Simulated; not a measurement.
# Os4Y2, r2SCAN with spin-orbit coupling: a self-consistent calculation at fixed positions

Program: an electronic-structure code (development build), plane waves with its own PAW datasets. The cell is a known structure type with other elements put in, at an estimated volume. It was generated, and needn't be a real material.

## Input

Lengths are in Å, energies in eV and positions fractional. Keys for the starting density, mixing and convergence are left out.

```yaml
crystal:
  lattice:
    - [0.0, 3.669149, 3.669149]
    - [3.669149, 0.0, 3.669149]
    - [3.669149, 3.669149, 0.0]
  atoms:
    - { symbol: Os, position: [0.625, 0.625, 0.625] }
    - { symbol: Os, position: [0.125, 0.625, 0.625] }
    - { symbol: Os, position: [0.625, 0.625, 0.125] }
    - { symbol: Os, position: [0.625, 0.125, 0.625] }
    - { symbol: "Y", position: [0.0, 0.0, 0.0] }
    - { symbol: "Y", position: [0.25, 0.25, 0.25] }
kpoints:
  mp_grid: { grid: [4, 4, 4], shift: [0.0, 0.0, 0.0] }
magnetization:
  noncollinear: true
  spin_orbit: true
scf:
  occupations: { method: fermi_dirac }
hamiltonian:
  pseudopotentials: { kind: paw_fr }
  xc: r2scan
basis:
  ecutwfc: 500
```

## Result

- Free energy: -53203.3836 eV per cell, -8867.2306 eV per atom (its zero depends on the PAW datasets)
- Energy extrapolated to zero smearing: -53203.2945 eV per cell
- Valence electrons: 86
- k-points at the start of the run: 8
- Spin: spinor wavefunctions, with every site's spin moment under 0.01 μB

Electrons near each atom are the smooth valence density's integral over a sphere (radii in Å: Os 1.40, Y 1.40). The spheres may overlap, only waves up to 11 Å⁻¹ are summed, and the values aren't ionic charges.

| Atom | Electrons |
|---|---|
| Os 1 | 15.28 |
| Os 2 | 15.28 |
| Os 3 | 15.28 |
| Os 4 | 15.28 |
| Y 5 | 9.16 |
| Y 6 | 9.16 |

Long-wave Fourier components of the smooth valence density, as the integral over the cell of the density times exp(-iG·r), in electrons:

| h k l | d, Å | Re | Im |
|---|---|---|---|
| 1 1 1 | 4.237 | -9.51 | -9.51 |
| 0 1 0 | 4.237 | -9.51 | 9.51 |
| 1 0 0 | 4.237 | -9.51 | 9.51 |
| 0 0 1 | 4.237 | -9.51 | 9.51 |
| 1 1 2 | 2.595 | 8.60 | 0.00 |
| 1 2 1 | 2.595 | 8.60 | 0.00 |
| 1 -1 0 | 2.595 | 8.60 | 0.00 |
| 2 1 1 | 2.595 | 8.60 | 0.00 |
| 0 1 -1 | 2.595 | 8.60 | 0.00 |
| 1 0 -1 | 2.595 | 8.60 | 0.00 |
| 1 2 2 | 2.213 | 12.0 | -12.0 |
| 1 -1 1 | 2.213 | 12.0 | -12.0 |
| 1 -1 -1 | 2.213 | 12.0 | 12.0 |
| 2 1 2 | 2.213 | 12.0 | -12.0 |

This state isn't known to be the ground state.
